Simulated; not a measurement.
# Ge6Yb6Ag6, PBE: a self-consistent calculation at fixed positions

Program: an electronic-structure code (development build), plane waves with its own PAW datasets. The cell is a crystal's, with a point defect. It was generated, and needn't be a real material.

## Input

Lengths are in Å, energies in eV and positions fractional. Keys for the starting density, mixing and convergence are left out.

```yaml
crystal:
  lattice:
    - [7.060834, 0.000469, -0.003157]
    - [-3.530011, 6.108064, 0.004011]
    - [-0.003706, 0.003296, 8.267506]
  atoms:
    - { symbol: Ge, position: [0.003458, 0.001269, 0.995139] }
    - { symbol: Ge, position: [0.001113, 0.003226, 0.504349] }
    - { symbol: Yb, position: [0.58492, 5.0e-06, 0.004176] }
    - { symbol: Yb, position: [0.583295, 0.000816, 0.501712] }
    - { symbol: Yb, position: [0.415487, 0.416772, 0.005218] }
    - { symbol: Yb, position: [0.422805, 0.418957, 0.498836] }
    - { symbol: Ag, position: [0.997221, 0.577497, 0.002431] }
    - { symbol: Yb, position: [0.00665, 0.583607, 0.494759] }
    - { symbol: Ge, position: [0.328288, 0.668509, 0.249633] }
    - { symbol: Ge, position: [0.328072, 0.669108, 0.744599] }
    - { symbol: Ge, position: [0.672761, 0.341001, 0.255974] }
    - { symbol: Ge, position: [0.667374, 0.334534, 0.755041] }
    - { symbol: Ag, position: [0.254837, 0.997977, 0.249327] }
    - { symbol: Ag, position: [0.26048, 0.011376, 0.750216] }
    - { symbol: Ag, position: [0.748957, 0.751883, 0.247169] }
    - { symbol: Ag, position: [0.755408, 0.753728, 0.752975] }
    - { symbol: Yb, position: [0.991891, 0.24696, 0.250668] }
    - { symbol: Ag, position: [0.000405, 0.252293, 0.754401] }
kpoints:
  mp_grid: { grid: [3, 3, 2], shift: [0.5, 0.5, 0.0] }
magnetization:
  spin_polarized: false
scf:
  occupations: { method: fermi_dirac, width: 0.034 }
  lower_state_search: "off"
hamiltonian:
  pseudopotentials: { kind: paw }
  xc: pbe
basis:
  ecutwfc: 420
```

## Result

- Free energy: -154089.5825 eV per cell, -8560.5324 eV per atom (its zero depends on the PAW datasets)
- Energy extrapolated to zero smearing: -154089.5498 eV per cell
- Valence electrons: 342
- k-points at the start of the run: 10
- Spin: not polarised

Electrons near each atom are the smooth valence density's integral over a sphere (radii in Å: Ge 1.40, Yb 1.40, Ag 1.40). The spheres may overlap, only waves up to 11 Å⁻¹ are summed, and the values aren't ionic charges.

| Atom | Electrons |
|---|---|
| Ge 1 | 13.04 |
| Ge 2 | 13.05 |
| Yb 3 | 22.11 |
| Yb 4 | 22.12 |
| Yb 5 | 22.10 |
| Yb 6 | 22.11 |
| Ag 7 | 17.94 |
| Yb 8 | 22.12 |
| Ge 9 | 13.14 |
| Ge 10 | 13.01 |
| Ge 11 | 13.16 |
| Ge 12 | 13.02 |
| Ag 13 | 18.21 |
| Ag 14 | 18.22 |
| Ag 15 | 18.20 |
| Ag 16 | 18.18 |
| Yb 17 | 22.38 |
| Ag 18 | 18.19 |

Long-wave Fourier components of the smooth valence density, as its integral over the cell times exp(-iG·r), in electrons:

| h k l | d, Å | Re | Im |
|---|---|---|---|
| 0 0 1 | 8.268 | -4.00 | -6.19 |
| 1 0 0 | 6.114 | 2.38 | 0.76 |
| 1 -1 0 | 6.113 | 3.51 | 6.91 |
| 0 1 0 | 6.108 | 6.39 | -7.85 |
| 1 -1 -1 | 4.918 | 0.40 | 0.18 |
| 1 0 -1 | 4.917 | -4.07 | 4.82 |
| 0 1 1 | 4.915 | 1.21 | -0.82 |
| 1 0 1 | 4.915 | -2.07 | -2.66 |
| 1 -1 1 | 4.912 | 9.35 | 4.37 |
| 0 1 -1 | 4.911 | 6.43 | -4.57 |
| 0 0 2 | 4.134 | -6.55 | 0.16 |
| 2 -1 0 | 3.530 | -7.91 | -0.20 |
| 1 1 0 | 3.528 | -5.54 | 4.59 |
| 1 -2 0 | 3.527 | -12.4 | 8.50 |

This state isn't known to be the ground state.
